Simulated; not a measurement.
# RbCd4As3Ir, r2SCAN: a self-consistent calculation at fixed positions

Program: an electronic-structure code (development build), plane waves with its own PAW datasets. The cell is a crystal's, with a point defect. It was generated, and needn't be a real material.

## Input

Lengths are in Å, energies in eV and positions fractional. Keys for the starting density, mixing and convergence are left out.

```yaml
crystal:
  lattice:
    - [4.38747, 0.003969, -0.03495]
    - [-2.190298, 3.914016, 0.006126]
    - [-2.28877, 1.267285, 12.360975]
  atoms:
    - { symbol: Rb, position: [0.478518, 0.51608, 0.519865] }
    - { symbol: Cd, position: [0.017351, 0.929, 0.240497] }
    - { symbol: Cd, position: [0.901504, 0.061895, 0.742982] }
    - { symbol: Cd, position: [0.417117, 0.783501, 0.889524] }
    - { symbol: Cd, position: [0.737124, 0.304453, 0.091869] }
    - { symbol: As, position: [0.26241, 0.723828, 0.714666] }
    - { symbol: As, position: [0.712775, 0.248369, 0.282136] }
    - { symbol: As, position: [0.056274, 0.015726, 0.991361] }
    - { symbol: Ir, position: [0.454932, 0.332305, 0.837323] }
kpoints:
  mp_grid: { grid: [5, 5, 2], shift: [0.5, 0.5, 0.0] }
magnetization:
  spin_polarized: false
scf:
  occupations: { method: fermi_dirac }
  lower_state_search: "off"
hamiltonian:
  pseudopotentials: { kind: paw }
  xc: r2scan
basis:
  ecutwfc: 500
```

## Result

- Free energy: -62889.0949 eV per cell, -6987.6772 eV per atom (its zero depends on the PAW datasets)
- Energy extrapolated to zero smearing: -62889.0522 eV per cell
- Valence electrons: 151
- k-points at the start of the run: 26
- Spin: not polarised

Electrons near each atom are the smooth valence density's integral over a sphere (radii in Å: Rb 1.40, Cd 1.40, As 1.40, Ir 1.40). The spheres may overlap, only waves up to 11 Å⁻¹ are summed, and the values aren't ionic charges.

| Atom | Electrons |
|---|---|
| Rb 1 | 7.48 |
| Cd 2 | 18.81 |
| Cd 3 | 19.26 |
| Cd 4 | 19.60 |
| Cd 5 | 18.84 |
| As 6 | 14.62 |
| As 7 | 14.26 |
| As 8 | 14.14 |
| Ir 9 | 16.56 |

Long-wave Fourier components of the smooth valence density, as its integral over the cell times exp(-iG·r), in electrons:

| h k l | d, Å | Re | Im |
|---|---|---|---|
| 0 0 1 | 12.346 | 40.2 | 17.6 |
| 0 0 2 | 6.173 | -36.4 | 10.0 |
| 0 0 3 | 4.115 | -2.86 | 3.52 |
| 0 1 0 | 3.897 | 24.7 | -10.2 |
| 0 1 1 | 3.827 | -6.16 | -9.24 |
| 1 -1 -1 | 3.809 | 25.9 | -11.3 |
| 1 0 0 | 3.804 | 3.46 | 6.49 |
| 1 0 -1 | 3.763 | -28.2 | 20.5 |
| 1 -1 0 | 3.738 | -0.46 | 0.14 |
| 0 1 -1 | 3.614 | 30.1 | -5.34 |
| 1 -1 -2 | 3.549 | 10.1 | -11.5 |
| 1 0 1 | 3.519 | 26.8 | -16.4 |
| 0 1 2 | 3.454 | -26.2 | 3.49 |
| 1 0 -2 | 3.426 | -30.5 | 16.9 |

This state isn't known to be the ground state.
